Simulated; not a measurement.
# N3COH4, a composed functional: a self-consistent calculation at fixed positions

Program: an electronic-structure code (development build), plane waves with its own PAW datasets. The system is an isolated atom, molecule or cluster in a periodic box.

## Input

Lengths are in Å, energies in eV and positions fractional. Keys for the starting density, mixing and convergence are left out.

```yaml
crystal:
  lattice:
    - [11.203902, 0.0, 0.0]
    - [0.0, 10.724405, 0.0]
    - [0.0, 0.0, 10.579447]
  atoms:
    - { symbol: "N", position: [0.421267728, 0.569392735, 0.461627367], spin: 0.0 }
    - { symbol: "N", position: [0.521044608, 0.623777862, 0.528735986], spin: 0.0 }
    - { symbol: C, position: [0.474609514, 0.464561393, 0.390185276], spin: 1.0 }
    - { symbol: "N", position: [0.600404558, 0.477914513, 0.404559347], spin: 0.0 }
    - { symbol: O, position: [0.620424535, 0.597151126, 0.453363855], spin: 0.0 }
    - { symbol: H, position: [0.371370236, 0.528933937, 0.527927619], spin: 0.0 }
    - { symbol: H, position: [0.530382003, 0.57052739, 0.609814724], spin: 0.0 }
    - { symbol: H, position: [0.443600527, 0.376222138, 0.43358501], spin: 0.0 }
    - { symbol: H, position: [0.628629764, 0.414842771, 0.477575088], spin: 0.0 }
kpoints:
  mp_grid: { grid: [1, 1, 1], shift: [0.0, 0.0, 0.0] }
magnetization:
  spin_polarized: true
scf:
  occupations: { method: gaussian, width: 0.1588 }
hamiltonian:
  pseudopotentials: { kind: paw }
  xc: { exchange: r2scan, correlation: pbe }
basis:
  ecutwfc: 500
```

## Result

- Free energy: -2032.4176 eV per cell, -225.8242 eV per atom (its zero depends on the PAW datasets)
- Energy extrapolated to zero smearing: -2032.4176 eV per cell
- Valence electrons: 29
- k-points at the start of the run: 1
- Spin: collinear
- Total spin moment of the cell: about 1.0 μB

Electrons near each atom are the smooth valence density's integral over a sphere (radii in Å: N 1.02, C 1.06, O 0.95, H 0.66). The spheres may overlap, only waves up to 11 Å⁻¹ are summed, and the values aren't ionic charges. The spin moments are the program's own, from other spheres that don't overlap.

| Atom | Electrons | Spin moment, μB |
|---|---|---|
| N 1 | 5.51 | 0.03 |
| N 2 | 5.54 | 0.01 |
| C 3 | 4.50 | 0.17 |
| N 4 | 5.55 | 0.03 |
| O 5 | 5.98 | 0.00 |
| H 6 | 1.02 | 0.01 |
| H 7 | 0.97 | 0.00 |
| H 8 | 0.86 | 0.02 |
| H 9 | 0.88 | 0.02 |

Long-wave Fourier components of the smooth valence density, as its integral over the cell times exp(-iG·r), in electrons:

| h k l | d, Å | Re | Im |
|---|---|---|---|
| 1 0 0 | 11.204 | -24.2 | 4.52 |
| 0 1 0 | 10.724 | -24.3 | 6.96 |
| 0 0 1 | 10.579 | -25.4 | -7.17 |
| 1 1 0 | 7.747 | 18.9 | -9.51 |
| 1 -1 0 | 7.747 | 21.5 | 2.09 |
| 1 0 1 | 7.692 | 22.8 | 1.81 |
| 1 0 -1 | 7.692 | 19.4 | -9.61 |
| 0 1 1 | 7.532 | 20.5 | -0.20 |
| 0 1 -1 | 7.532 | 21.8 | -13.4 |
| 1 1 1 | 6.250 | -17.0 | 3.69 |
| 1 1 -1 | 6.250 | -15.5 | 13.9 |
| 1 -1 1 | 6.250 | -21.1 | -8.00 |
| 1 -1 -1 | 6.250 | -16.4 | 2.98 |
| 2 0 0 | 5.602 | 12.8 | -5.76 |

This state isn't known to be the ground state.
